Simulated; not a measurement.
# O2Na5S, PBE: a self-consistent calculation at fixed positions

Program: an electronic-structure code (development build), plane waves with its own PAW datasets. The cell is a crystal's, with a point defect. It was generated, and needn't be a real material.

## Input

Lengths are in Å, energies in eV and positions fractional. Keys for the starting density, mixing and convergence are left out.

```yaml
crystal:
  lattice:
    - [4.614468, -0.011351, 0.003305]
    - [-0.011351, 4.586561, 0.042276]
    - [0.005872, 0.075118, 8.265605]
  atoms:
    - { symbol: O, position: [0.009794, 0.003621, 0.246641] }
    - { symbol: O, position: [0.008691, 0.985117, 0.789293] }
    - { symbol: Na, position: [0.015412, 0.469789, 0.244156] }
    - { symbol: Na, position: [0.433116, 0.996807, 0.245003] }
    - { symbol: Na, position: [0.014082, 0.487355, 0.734704] }
    - { symbol: Na, position: [0.533793, 0.997509, 0.748843] }
    - { symbol: S, position: [0.500626, 0.486931, 0.499148] }
    - { symbol: Na, position: [0.996323, 0.010695, 0.493549] }
kpoints:
  mp_grid: { grid: [4, 4, 2], shift: [0.5, 0.5, 0.0] }
magnetization:
  spin_polarized: true
scf:
  occupations: { method: fermi_dirac }
hamiltonian:
  pseudopotentials: { kind: paw }
  xc: pbe
total_charge: 1
basis:
  ecutwfc: 420
```

## Result

- Free energy: -9472.3353 eV per cell, -1184.0419 eV per atom (its zero depends on the PAW datasets)
- Energy extrapolated to zero smearing: -9472.2320 eV per cell
- Valence electrons: 62
- k-points at the start of the run: 16
- Spin: collinear
- Total spin moment of the cell: about 2.0 μB

Electrons near each atom are the smooth valence density's integral over a sphere (radii in Å: O 0.95, Na 1.40, S 1.32). The spheres may overlap, only waves up to 11 Å⁻¹ are summed, and the values aren't ionic charges. The spin moments are the program's own, from other spheres that don't overlap.

| Atom | Electrons | Spin moment, μB |
|---|---|---|
| O 1 | 5.49 | 0.56 |
| O 2 | 5.40 | 0.69 |
| Na 3 | 8.35 | 0.00 |
| Na 4 | 8.51 | 0.00 |
| Na 5 | 8.31 | 0.00 |
| Na 6 | 8.31 | 0.00 |
| S 7 | 5.07 | 0.44 |
| Na 8 | 8.44 | 0.01 |

Long-wave Fourier components of the smooth valence density, as its integral over the cell times exp(-iG·r), in electrons:

| h k l | d, Å | Re | Im |
|---|---|---|---|
| 0 0 1 | 8.265 | -12.8 | -0.59 |
| 1 0 0 | 4.614 | 15.1 | -3.36 |
| 0 1 0 | 4.586 | 14.5 | -2.25 |
| 0 0 2 | 4.132 | -28.3 | 0.47 |
| 0 1 1 | 4.042 | -2.71 | 0.37 |
| 1 0 1 | 4.032 | -7.17 | -1.33 |
| 1 0 -1 | 4.026 | 2.10 | 0.68 |
| 0 1 -1 | 3.979 | 0.02 | 1.55 |
| 1 -1 0 | 3.261 | -7.11 | 1.45 |
| 1 1 0 | 3.245 | -7.35 | -2.45 |
| 0 1 2 | 3.098 | -5.38 | 4.35 |
| 1 0 2 | 3.081 | -5.45 | 4.44 |
| 1 0 -2 | 3.076 | -5.05 | 2.02 |
| 1 -1 -1 | 3.046 | -5.02 | 0.36 |

This state isn't known to be the ground state.
